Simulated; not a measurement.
# Sc4Pt4Ga4, a composed functional: a self-consistent calculation at fixed positions

Program: an electronic-structure code (development build), plane waves with its own PAW datasets. The cell is a known structure type with other elements put in, then strained and with its atoms displaced. It was generated, and needn't be a real material.

## Input

Lengths are in Å, energies in eV and positions fractional. Keys for the starting density, mixing and convergence are left out.

```yaml
crystal:
  lattice:
    - [6.614617, 0.054354, -0.032461]
    - [0.034718, 4.076614, -0.041936]
    - [-0.035921, -0.072652, 7.189034]
  atoms:
    - { symbol: Sc, position: [0.997898, 0.235382, 0.707289] }
    - { symbol: Sc, position: [0.519327, 0.751574, 0.188951] }
    - { symbol: Sc, position: [0.47387, 0.182814, 0.794995] }
    - { symbol: Sc, position: [0.016282, 0.720179, 0.296444] }
    - { symbol: Pt, position: [0.203491, 0.221165, 0.122286] }
    - { symbol: Pt, position: [0.291254, 0.745456, 0.618234] }
    - { symbol: Pt, position: [0.706225, 0.309911, 0.414628] }
    - { symbol: Pt, position: [0.792576, 0.725539, 0.916106] }
    - { symbol: Ga, position: [0.360143, 0.266989, 0.415844] }
    - { symbol: Ga, position: [0.170081, 0.718257, 0.921533] }
    - { symbol: Ga, position: [0.838475, 0.213662, 0.070321] }
    - { symbol: Ga, position: [0.664174, 0.756168, 0.574206] }
kpoints:
  mp_grid: { grid: [3, 5, 3], shift: [0.5, 0.5, 0.0] }
magnetization:
  spin_polarized: false
scf:
  occupations: { method: fermi_dirac }
  lower_state_search: "off"
hamiltonian:
  pseudopotentials: { kind: paw }
  xc:
    exchange: { pbe: { weight: 1.0, kappa: 0.468, mu: 0.1885 } }
    correlation: pbesol
basis:
  ecutwfc: 420
```

## Result

- Free energy: -73495.0310 eV per cell, -6124.5859 eV per atom (its zero depends on the PAW datasets)
- Energy extrapolated to zero smearing: -73494.9091 eV per cell
- Valence electrons: 168
- k-points at the start of the run: 23
- Spin: not polarised

Electrons near each atom are the smooth valence density's integral over a sphere (radii in Å: Sc 1.40, Pt 1.40, Ga 1.40). The spheres may overlap, only waves up to 11 Å⁻¹ are summed, and the values aren't ionic charges.

| Atom | Electrons |
|---|---|
| Sc 1 | 9.66 |
| Sc 2 | 9.66 |
| Sc 3 | 9.76 |
| Sc 4 | 9.67 |
| Pt 5 | 17.39 |
| Pt 6 | 17.39 |
| Pt 7 | 17.52 |
| Pt 8 | 17.39 |
| Ga 9 | 12.85 |
| Ga 10 | 12.77 |
| Ga 11 | 12.84 |
| Ga 12 | 12.95 |

Long-wave Fourier components of the smooth valence density, as its integral over the cell times exp(-iG·r), in electrons:

| h k l | d, Å | Re | Im |
|---|---|---|---|
| 0 0 1 | 7.188 | 1.13 | -0.16 |
| 1 0 0 | 6.614 | -1.16 | -0.49 |
| 1 0 -1 | 4.890 | 22.3 | 0.10 |
| 1 0 1 | 4.844 | 24.9 | -1.14 |
| 0 1 0 | 4.076 | -2.88 | 1.71 |
| 0 0 2 | 3.594 | 12.5 | -2.71 |
| 0 1 -1 | 3.576 | 26.8 | -0.26 |
| 0 1 1 | 3.515 | -14.4 | 5.99 |
| 1 1 0 | 3.496 | -2.42 | -3.94 |
| 1 -1 0 | 3.444 | -0.56 | -3.24 |
| 2 0 0 | 3.307 | -29.6 | -0.02 |
| 1 1 -1 | 3.172 | -8.49 | -0.67 |
| 1 0 -2 | 3.171 | 12.6 | 12.7 |
| 1 0 2 | 3.145 | -15.0 | 11.4 |

This state isn't known to be the ground state.
